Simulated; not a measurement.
# Na4HgAs2, PBE: a self-consistent calculation at fixed positions

Program: an electronic-structure code (development build), plane waves with its own PAW datasets. The cell is a known structure type with other elements put in, then strained and with its atoms displaced. It was generated, and needn't be a real material.

## Input

Lengths are in Å, energies in eV and positions fractional. Keys for the starting density, mixing and convergence are left out.

```yaml
crystal:
  lattice:
    - [4.999822, -0.012494, 0.007049]
    - [-2.510731, 4.351624, -0.005145]
    - [0.019153, -2.900083, 8.471703]
  atoms:
    - { symbol: Na, position: [0.191515, 0.410692, 0.625849] }
    - { symbol: Na, position: [0.796441, 0.551138, 0.373003] }
    - { symbol: Hg, position: [0.010078, 0.983862, 0.994643] }
    - { symbol: As, position: [0.144225, 0.203935, 0.280181] }
    - { symbol: As, position: [0.933955, 0.833573, 0.732115] }
    - { symbol: Na, position: [0.411749, 0.811006, 0.208274] }
    - { symbol: Na, position: [0.611262, 0.225198, 0.806281] }
kpoints:
  mp_grid: { grid: [4, 5, 2], shift: [0.0, 0.5, 0.5] }
magnetization:
  spin_polarized: false
scf:
  occupations: { method: fermi_dirac }
  lower_state_search: "off"
hamiltonian:
  pseudopotentials: { kind: paw }
  xc: pbe
basis:
  ecutwfc: 420
```

## Result

- Free energy: -29473.5191 eV per cell, -4210.5027 eV per atom (its zero depends on the PAW datasets)
- Energy extrapolated to zero smearing: -29473.5183 eV per cell
- Valence electrons: 86
- k-points at the start of the run: 20
- Spin: not polarised

Electrons near each atom are the smooth valence density's integral over a sphere (radii in Å: Na 1.40, Hg 1.40, As 1.40). The spheres may overlap, only waves up to 11 Å⁻¹ are summed, and the values aren't ionic charges.

| Atom | Electrons |
|---|---|
| Na 1 | 8.28 |
| Na 2 | 8.30 |
| Hg 3 | 18.89 |
| As 4 | 14.17 |
| As 5 | 14.36 |
| Na 6 | 8.30 |
| Na 7 | 8.30 |

Long-wave Fourier components of the smooth valence density, as its integral over the cell times exp(-iG·r), in electrons:

| h k l | d, Å | Re | Im |
|---|---|---|---|
| 0 0 1 | 8.471 | 7.60 | 0.49 |
| 0 1 -1 | 4.284 | 28.7 | 0.84 |
| 1 -1 0 | 4.279 | 26.7 | -5.92 |
| 1 0 0 | 4.265 | 27.1 | -4.64 |
| 0 0 2 | 4.235 | -20.4 | 3.99 |
| 1 -1 1 | 4.113 | 17.1 | -2.50 |
| 0 1 0 | 4.111 | 15.3 | -1.62 |
| 1 0 -1 | 4.091 | 18.0 | -4.47 |
| 0 1 -2 | 3.588 | -5.21 | 2.02 |
| 1 -1 -1 | 3.581 | -2.58 | -3.36 |
| 1 0 1 | 3.578 | -6.49 | 5.78 |
| 1 -1 2 | 3.306 | 20.1 | 1.28 |
| 0 1 1 | 3.301 | 19.2 | 4.47 |
| 1 0 -2 | 3.290 | 20.2 | 2.28 |

This state isn't known to be the ground state.
